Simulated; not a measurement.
# OsCs2Cl6, r2SCAN +U: a self-consistent calculation at fixed positions

Program: an electronic-structure code (development build), plane waves with its own PAW datasets. The cell is a known structure type with other elements put in, at an estimated volume. It was generated, and needn't be a real material.

## Input

Lengths are in Å, energies in eV and positions fractional. Keys for the starting density, mixing and convergence are left out.

```yaml
crystal:
  lattice:
    - [0.0, 5.31341244, 5.31341244]
    - [5.31341244, 0.0, 5.31341244]
    - [5.31341244, 5.31341244, 0.0]
  symmetry: { detect: false, time_reversal: true }
  atoms:
    - { symbol: Os, position: [0.0, 0.0, 0.0], spin: 4.0 }
    - { symbol: Cs, position: [0.25, 0.25, 0.25] }
    - { symbol: Cs, position: [0.75, 0.75, 0.75] }
    - { symbol: Cl, position: [0.783394861, 0.216605139, 0.216605139] }
    - { symbol: Cl, position: [0.216605139, 0.783394861, 0.783394861] }
    - { symbol: Cl, position: [0.216605139, 0.783394861, 0.216605139] }
    - { symbol: Cl, position: [0.783394861, 0.216605139, 0.783394861] }
    - { symbol: Cl, position: [0.216605139, 0.216605139, 0.783394861] }
    - { symbol: Cl, position: [0.783394861, 0.783394861, 0.216605139] }
kpoints:
  mp_grid: { grid: [3, 3, 3], shift: [0.0, 0.0, 0.0] }
magnetization:
  spin_polarized: true
scf:
  occupations: { method: fermi_dirac }
hamiltonian:
  pseudopotentials: { kind: paw }
  xc: r2scan
  hubbard:
    projectors: all-electron-ortho-atomic
    sites: [{ species: Os, l: d, u_eff: 2.7 }]
basis:
  ecutwfc: 500
```

## Result

- Free energy: -29281.8961 eV per cell, -3253.5440 eV per atom (its zero depends on the PAW datasets)
- Energy extrapolated to zero smearing: -29281.8959 eV per cell
- Valence electrons: 76
- k-points at the start of the run: 14
- Spin: collinear
- Total spin moment of the cell: about 2.0 μB

Electrons near each atom are the smooth valence density's integral over a sphere (radii in Å: Os 1.40, Cs 1.40, Cl 1.28). The spheres may overlap, only waves up to 11 Å⁻¹ are summed, and the values aren't ionic charges. The spin moments are the program's own, from other spheres that don't overlap.

| Atom | Electrons | Spin moment, μB |
|---|---|---|
| Os 1 | 14.97 | 1.25 |
| Cs 2 | 6.67 | 0.01 |
| Cs 3 | 6.67 | 0.01 |
| Cl 4 | 6.30 | 0.04 |
| Cl 5 | 6.30 | 0.04 |
| Cl 6 | 6.30 | 0.04 |
| Cl 7 | 6.30 | 0.04 |
| Cl 8 | 6.30 | 0.02 |
| Cl 9 | 6.30 | 0.02 |

Eigenvalues of the Hubbard occupation matrices (spin up; spin down):

- Os 1 5d: 0.49 0.50 0.99 0.99 0.99; 0.22 0.23 0.45 0.46 0.98

Long-wave Fourier components of the smooth valence density, as its integral over the cell times exp(-iG·r), in electrons:

| h k l | d, Å | Re | Im |
|---|---|---|---|
| 0 0 1 | 6.135 | 21.1 | 0.00 |
| 0 1 0 | 6.135 | 21.1 | 0.00 |
| 1 0 0 | 6.135 | 21.1 | 0.00 |
| 1 1 1 | 6.135 | 21.1 | 0.00 |
| 0 1 1 | 5.313 | 13.2 | 0.00 |
| 1 0 1 | 5.313 | 13.2 | 0.00 |
| 1 1 0 | 5.313 | 13.1 | 0.00 |
| 0 1 -1 | 3.757 | 11.8 | 0.00 |
| 1 0 -1 | 3.757 | 11.8 | 0.00 |
| 1 1 2 | 3.757 | 11.7 | 0.00 |
| 1 2 1 | 3.757 | 11.8 | 0.00 |
| 1 -1 0 | 3.757 | 11.9 | 0.00 |
| 2 1 1 | 3.757 | 11.8 | 0.00 |
| 0 1 2 | 3.204 | 8.11 | 0.00 |

This state isn't known to be the ground state.
